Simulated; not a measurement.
# TiMoPr2Ge2, PBE: a self-consistent calculation at fixed positions

Program: an electronic-structure code (development build), plane waves with its own PAW datasets. The cell is a crystal's, with a point defect. It was generated, and needn't be a real material.

## Input

Lengths are in Å, energies in eV and positions fractional. Keys for the starting density, mixing and convergence are left out.

```yaml
crystal:
  lattice:
    - [4.152351, -0.025025, 0.054835]
    - [-0.025025, 4.210549, 0.005953]
    - [0.104849, 0.011383, 7.982919]
  atoms:
    - { symbol: Ti, position: [0.767384, 0.209042, 0.992773] }
    - { symbol: Mo, position: [0.108659, 0.737416, 0.980445] }
    - { symbol: Pr, position: [0.249919, 0.19388, 0.64437] }
    - { symbol: Pr, position: [0.772724, 0.759241, 0.363213] }
    - { symbol: Ge, position: [0.245711, 0.273834, 0.25057] }
    - { symbol: Ge, position: [0.721323, 0.692248, 0.770413] }
kpoints:
  mp_grid: { grid: [4, 4, 3], shift: [0.5, 0.0, 0.5] }
magnetization:
  spin_polarized: false
scf:
  occupations: { method: fermi_dirac }
  lower_state_search: "off"
hamiltonian:
  pseudopotentials: { kind: paw }
  xc: pbe
basis:
  ecutwfc: 420
```

## Result

- Free energy: -29915.4036 eV per cell, -4985.9006 eV per atom (its zero depends on the PAW datasets)
- Energy extrapolated to zero smearing: -29914.9387 eV per cell
- Valence electrons: 80
- k-points at the start of the run: 24
- Spin: not polarised

Electrons near each atom are the smooth valence density's integral over a sphere (radii in Å: Ti 1.40, Mo 1.40, Pr 1.40, Ge 1.40). The spheres may overlap, only waves up to 11 Å⁻¹ are summed, and the values aren't ionic charges.

| Atom | Electrons |
|---|---|
| Ti 1 | 10.94 |
| Mo 2 | 12.71 |
| Pr 3 | 10.47 |
| Pr 4 | 10.45 |
| Ge 5 | 12.96 |
| Ge 6 | 13.25 |

Long-wave Fourier components of the smooth valence density, as its integral over the cell times exp(-iG·r), in electrons:

| h k l | d, Å | Re | Im |
|---|---|---|---|
| 0 0 1 | 7.981 | 11.0 | 2.29 |
| 0 1 0 | 4.210 | -0.96 | 1.26 |
| 1 0 0 | 4.151 | 8.37 | 2.35 |
| 0 0 2 | 3.990 | -6.76 | 6.32 |
| 0 1 1 | 3.729 | -11.6 | 1.40 |
| 1 0 1 | 3.723 | -2.57 | 1.74 |
| 0 1 -1 | 3.719 | 9.83 | 2.45 |
| 1 0 -1 | 3.644 | 17.2 | 5.80 |
| 1 -1 0 | 2.974 | 17.7 | -5.36 |
| 1 1 0 | 2.938 | -16.7 | 2.68 |
| 1 0 2 | 2.915 | -4.30 | 5.44 |
| 0 1 2 | 2.901 | -7.96 | -0.73 |
| 0 1 -2 | 2.892 | 18.7 | 3.87 |
| 1 0 -2 | 2.840 | 19.3 | 1.55 |

This state isn't known to be the ground state.
